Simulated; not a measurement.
# Pb2Pt6, PBE: a self-consistent calculation at fixed positions

Program: an electronic-structure code (development build), plane waves with its own PAW datasets. The cell is a known structure type with other elements put in, then strained and with its atoms displaced. It was generated, and needn't be a real material.

## Input

Lengths are in Å, energies in eV and positions fractional. Keys for the starting density, mixing and convergence are left out.

```yaml
crystal:
  lattice:
    - [5.030879, -0.027645, -0.01981]
    - [-0.027645, 5.107015, -0.033418]
    - [-0.01981, -0.033418, 5.08458]
  atoms:
    - { symbol: Pb, position: [0.009107, 0.997973, 0.054995] }
    - { symbol: Pb, position: [0.480898, 0.478006, 0.539099] }
    - { symbol: Pt, position: [0.252379, 0.033397, 0.535186] }
    - { symbol: Pt, position: [0.488469, 0.750912, 0.004724] }
    - { symbol: Pt, position: [0.728674, 0.958452, 0.479675] }
    - { symbol: Pt, position: [0.473833, 0.256398, 0.960301] }
    - { symbol: Pt, position: [0.971391, 0.557561, 0.757411] }
    - { symbol: Pt, position: [0.014877, 0.530811, 0.229809] }
kpoints:
  mp_grid: { grid: [4, 4, 4], shift: [0.0, 0.0, 0.0] }
magnetization:
  spin_polarized: false
scf:
  occupations: { method: fermi_dirac }
  lower_state_search: "off"
hamiltonian:
  pseudopotentials: { kind: paw }
  xc: pbe
basis:
  ecutwfc: 420
```

## Result

- Free energy: -98946.1656 eV per cell, -12368.2707 eV per atom (its zero depends on the PAW datasets)
- Energy extrapolated to zero smearing: -98946.0662 eV per cell
- Valence electrons: 136
- k-points at the start of the run: 36
- Spin: not polarised

Electrons near each atom are the smooth valence density's integral over a sphere (radii in Å: Pb 1.40, Pt 1.40). The spheres may overlap, only waves up to 11 Å⁻¹ are summed, and the values aren't ionic charges.

| Atom | Electrons |
|---|---|
| Pb 1 | 12.41 |
| Pb 2 | 12.47 |
| Pt 3 | 17.29 |
| Pt 4 | 17.20 |
| Pt 5 | 17.21 |
| Pt 6 | 17.29 |
| Pt 7 | 17.23 |
| Pt 8 | 17.23 |

Long-wave Fourier components of the smooth valence density, as its integral over the cell times exp(-iG·r), in electrons:

| h k l | d, Å | Re | Im |
|---|---|---|---|
| 0 1 0 | 5.106 | -0.01 | 7.56 |
| 0 0 1 | 5.084 | 2.29 | 3.68 |
| 1 0 0 | 5.030 | -2.22 | -4.29 |
| 0 1 -1 | 3.627 | -12.6 | 5.19 |
| 1 -1 0 | 3.603 | -0.08 | -8.15 |
| 1 0 -1 | 3.590 | -5.29 | 5.19 |
| 0 1 1 | 3.579 | -7.04 | -2.04 |
| 1 1 0 | 3.564 | -15.4 | 6.92 |
| 1 0 1 | 3.562 | -2.30 | -10.1 |
| 1 -1 1 | 2.945 | 6.79 | 1.05 |
| 1 1 -1 | 2.939 | 2.97 | -0.20 |
| 1 -1 -1 | 2.935 | -15.0 | -2.09 |
| 1 1 1 | 2.898 | 5.13 | -3.01 |
| 0 2 0 | 2.553 | 25.4 | -6.03 |

This state isn't known to be the ground state.
